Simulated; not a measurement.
# Ba2Au3CuSn4, r2SCAN with spin-orbit coupling: a self-consistent calculation at fixed positions

Program: an electronic-structure code (development build), plane waves with its own PAW datasets. The cell is a crystal's, with a point defect. It was generated, and needn't be a real material.

## Input

Lengths are in Å, energies in eV and positions fractional. Keys for the starting density, mixing and convergence are left out.

```yaml
crystal:
  lattice:
    - [4.867142, -0.042055, 0.041138]
    - [-0.042055, 4.781529, -0.043766]
    - [0.096231, -0.102378, 11.135044]
  atoms:
    - { symbol: Ba, position: [0.261256, 0.252739, 0.73932] }
    - { symbol: Ba, position: [0.767789, 0.748421, 0.251748] }
    - { symbol: Au, position: [0.289978, 0.252053, 0.132975] }
    - { symbol: Au, position: [0.750823, 0.779525, 0.85616] }
    - { symbol: Au, position: [0.756953, 0.239746, 0.496973] }
    - { symbol: Cu, position: [0.235518, 0.754436, 0.485738] }
    - { symbol: Sn, position: [0.270246, 0.25731, 0.37317] }
    - { symbol: Sn, position: [0.752983, 0.725, 0.616644] }
    - { symbol: Sn, position: [0.734154, 0.242495, 0.996228] }
    - { symbol: Sn, position: [0.256708, 0.761911, 0.002545] }
kpoints:
  mp_grid: { grid: [4, 4, 2], shift: [0.5, 0.0, 0.5] }
magnetization:
  noncollinear: true
  spin_orbit: true
scf:
  occupations: { method: fermi_dirac, width: 0.0335 }
hamiltonian:
  pseudopotentials: { kind: paw_fr }
  xc: r2scan
basis:
  ecutwfc: 500
```

## Result

- Free energy: -82066.3214 eV per cell, -8206.6321 eV per atom (its zero depends on the PAW datasets)
- Energy extrapolated to zero smearing: -82066.3140 eV per cell
- Valence electrons: 152
- k-points at the start of the run: 16
- Spin: spinor wavefunctions, with every site's spin moment under 0.01 μB

Electrons near each atom are the smooth valence density's integral over a sphere (radii in Å: Ba 1.40, Au 1.40, Cu 1.40, Sn 1.40). The spheres may overlap, only waves up to 11 Å⁻¹ are summed, and the values aren't ionic charges.

| Atom | Electrons |
|---|---|
| Ba 1 | 7.36 |
| Ba 2 | 7.37 |
| Au 3 | 17.98 |
| Au 4 | 17.93 |
| Au 5 | 17.90 |
| Cu 6 | 18.35 |
| Sn 7 | 12.35 |
| Sn 8 | 12.33 |
| Sn 9 | 12.29 |
| Sn 10 | 12.23 |

Long-wave Fourier components of the smooth valence density, as its integral over the cell times exp(-iG·r), in electrons:

| h k l | d, Å | Re | Im |
|---|---|---|---|
| 0 0 1 | 11.133 | -6.54 | -1.74 |
| 0 0 2 | 5.566 | 38.4 | 2.85 |
| 1 0 0 | 4.866 | -4.09 | -0.79 |
| 0 1 0 | 4.780 | 3.08 | 1.04 |
| 1 0 1 | 4.487 | -33.0 | 3.46 |
| 1 0 -1 | 4.431 | 22.3 | -1.98 |
| 0 1 -1 | 4.422 | 27.3 | -4.04 |
| 0 1 1 | 4.364 | -21.2 | -1.13 |
| 0 0 3 | 3.711 | -19.8 | -5.90 |
| 1 0 2 | 3.695 | -5.91 | -0.18 |
| 0 1 -2 | 3.659 | 11.9 | -2.50 |
| 1 0 -2 | 3.633 | 7.56 | -4.98 |
| 0 1 2 | 3.595 | -8.16 | 5.09 |
| 1 -1 0 | 3.440 | 5.41 | -5.00 |

This state isn't known to be the ground state.
